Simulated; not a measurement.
# Zn2MoAs2O8, r2SCAN: a self-consistent calculation at fixed positions

Program: an electronic-structure code (development build), plane waves with its own PAW datasets. The cell is a known structure type with other elements put in, then strained and with its atoms displaced. It was generated, and needn't be a real material.

## Input

Lengths are in Å, energies in eV and positions fractional. Keys for the starting density, mixing and convergence are left out.

```yaml
crystal:
  lattice:
    - [5.049689, -0.014871, -0.037478]
    - [0.447458, 6.852155, -0.009375]
    - [-2.040647, -1.791639, 4.619445]
  atoms:
    - { symbol: Zn, position: [0.239301, 0.184826, 0.742195] }
    - { symbol: Zn, position: [0.769461, 0.816268, 0.261386] }
    - { symbol: Mo, position: [0.490998, 0.499567, 0.499426] }
    - { symbol: As, position: [0.863384, 0.280103, 0.13072] }
    - { symbol: As, position: [0.13901, 0.720816, 0.868722] }
    - { symbol: O, position: [0.180794, 0.344547, 0.121672] }
    - { symbol: O, position: [0.82443, 0.65538, 0.882373] }
    - { symbol: O, position: [0.897808, 0.118392, 0.337955] }
    - { symbol: O, position: [0.100656, 0.880834, 0.65484] }
    - { symbol: O, position: [0.659923, 0.165767, 0.757385] }
    - { symbol: O, position: [0.351119, 0.838158, 0.251628] }
    - { symbol: O, position: [0.747128, 0.527733, 0.278284] }
    - { symbol: O, position: [0.251432, 0.468856, 0.711735] }
kpoints:
  mp_grid: { grid: [4, 3, 4], shift: [0.0, 0.0, 0.0] }
magnetization:
  spin_polarized: false
scf:
  occupations: { method: tetrahedron }
  lower_state_search: "off"
hamiltonian:
  pseudopotentials: { kind: paw }
  xc: r2scan
basis:
  ecutwfc: 500
```

## Result

- Free energy: -25890.0995 eV per cell, -1991.5461 eV per atom (its zero depends on the PAW datasets)
- Valence electrons: 116
- k-points at the start of the run: 26
- Spin: not polarised

Electrons near each atom are the smooth valence density's integral over a sphere (radii in Å: Zn 1.40, Mo 1.40, As 1.40, O 0.95). The spheres may overlap, only waves up to 11 Å⁻¹ are summed, and the values aren't ionic charges.

| Atom | Electrons |
|---|---|
| Zn 1 | 11.45 |
| Zn 2 | 11.52 |
| Mo 3 | 12.77 |
| As 4 | 16.00 |
| As 5 | 15.77 |
| O 6 | 5.89 |
| O 7 | 5.87 |
| O 8 | 5.72 |
| O 9 | 5.72 |
| O 10 | 5.69 |
| O 11 | 5.65 |
| O 12 | 5.81 |
| O 13 | 5.82 |

Long-wave Fourier components of the smooth valence density, as its integral over the cell times exp(-iG·r), in electrons:

| h k l | d, Å | Re | Im |
|---|---|---|---|
| 0 1 0 | 6.382 | -11.4 | -0.20 |
| 1 0 0 | 4.639 | 14.0 | -0.58 |
| 0 1 -1 | 4.616 | 0.73 | -0.37 |
| 0 0 1 | 4.603 | 4.53 | -0.30 |
| 1 0 -1 | 4.186 | -13.8 | 1.21 |
| 1 1 -1 | 3.990 | 11.5 | -0.90 |
| 1 -1 0 | 3.922 | 6.47 | 0.29 |
| 1 1 0 | 3.603 | 9.22 | 0.90 |
| 0 2 -1 | 3.231 | -46.4 | -0.21 |
| 0 1 1 | 3.218 | -0.11 | -0.43 |
| 0 2 0 | 3.191 | -21.0 | 0.53 |
| 1 -1 -1 | 3.155 | -36.3 | -0.33 |
| 1 2 -1 | 2.915 | 8.16 | 0.24 |
| 1 -1 1 | 2.840 | -1.26 | -0.89 |

This state isn't known to be the ground state.
